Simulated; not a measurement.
# Pd4Sn2La4, r2SCAN: a self-consistent calculation at fixed positions

Program: an electronic-structure code (development build), plane waves with its own PAW datasets. The cell is a known structure type with other elements put in, then strained and with its atoms displaced. It was generated, and needn't be a real material.

## Input

Lengths are in Å, energies in eV and positions fractional. Keys for the starting density, mixing and convergence are left out.

```yaml
crystal:
  lattice:
    - [8.087759, 0.054521, -0.02437]
    - [0.054521, 7.815427, 0.070689]
    - [-0.012057, 0.034973, 3.906066]
  atoms:
    - { symbol: Pd, position: [0.371694, 0.874632, 0.006156] }
    - { symbol: Pd, position: [0.128068, 0.371035, 0.981378] }
    - { symbol: Pd, position: [0.614722, 0.121571, 0.006912] }
    - { symbol: Pd, position: [0.869107, 0.623433, 0.9993] }
    - { symbol: Sn, position: [0.003124, 0.997286, 0.007155] }
    - { symbol: Sn, position: [0.501212, 0.494191, 0.992227] }
    - { symbol: La, position: [0.179593, 0.674315, 0.504929] }
    - { symbol: La, position: [0.322386, 0.179481, 0.512659] }
    - { symbol: La, position: [0.826576, 0.322336, 0.501041] }
    - { symbol: La, position: [0.682948, 0.819637, 0.488482] }
kpoints:
  mp_grid: { grid: [3, 3, 5], shift: [0.0, 0.0, 0.0] }
magnetization:
  spin_polarized: false
scf:
  occupations: { method: fermi_dirac }
  lower_state_search: "off"
hamiltonian:
  pseudopotentials: { kind: paw }
  xc: r2scan
basis:
  ecutwfc: 500
```

## Result

- Free energy: -65088.4048 eV per cell, -6508.8405 eV per atom (its zero depends on the PAW datasets)
- Energy extrapolated to zero smearing: -65088.3008 eV per cell
- Valence electrons: 144
- k-points at the start of the run: 23
- Spin: not polarised

Electrons near each atom are the smooth valence density's integral over a sphere (radii in Å: Pd 1.40, Sn 1.40, La 1.40). The spheres may overlap, only waves up to 11 Å⁻¹ are summed, and the values aren't ionic charges.

| Atom | Electrons |
|---|---|
| Pd 1 | 17.38 |
| Pd 2 | 17.40 |
| Pd 3 | 17.37 |
| Pd 4 | 17.40 |
| Sn 5 | 12.24 |
| Sn 6 | 12.24 |
| La 7 | 8.22 |
| La 8 | 8.25 |
| La 9 | 8.21 |
| La 10 | 8.24 |

Long-wave Fourier components of the smooth valence density, as its integral over the cell times exp(-iG·r), in electrons:

| h k l | d, Å | Re | Im |
|---|---|---|---|
| 1 0 0 | 8.087 | -0.79 | -1.02 |
| 0 1 0 | 7.814 | 0.02 | -0.44 |
| 1 1 0 | 5.659 | -15.4 | -0.43 |
| 1 -1 0 | 5.581 | -12.7 | -1.66 |
| 2 0 0 | 4.043 | 5.07 | 0.06 |
| 0 2 0 | 3.907 | 5.77 | 0.87 |
| 0 0 1 | 3.905 | 52.3 | 0.85 |
| 2 1 0 | 3.612 | -20.7 | -3.20 |
| 2 -1 0 | 3.571 | 24.5 | 1.98 |
| 1 2 0 | 3.537 | 22.1 | 1.58 |
| 1 0 -1 | 3.526 | -3.08 | -1.75 |
| 0 1 1 | 3.519 | 2.27 | -2.98 |
| 1 0 1 | 3.508 | 0.70 | 0.39 |
| 1 -2 0 | 3.499 | -23.3 | 0.00 |

This state isn't known to be the ground state.
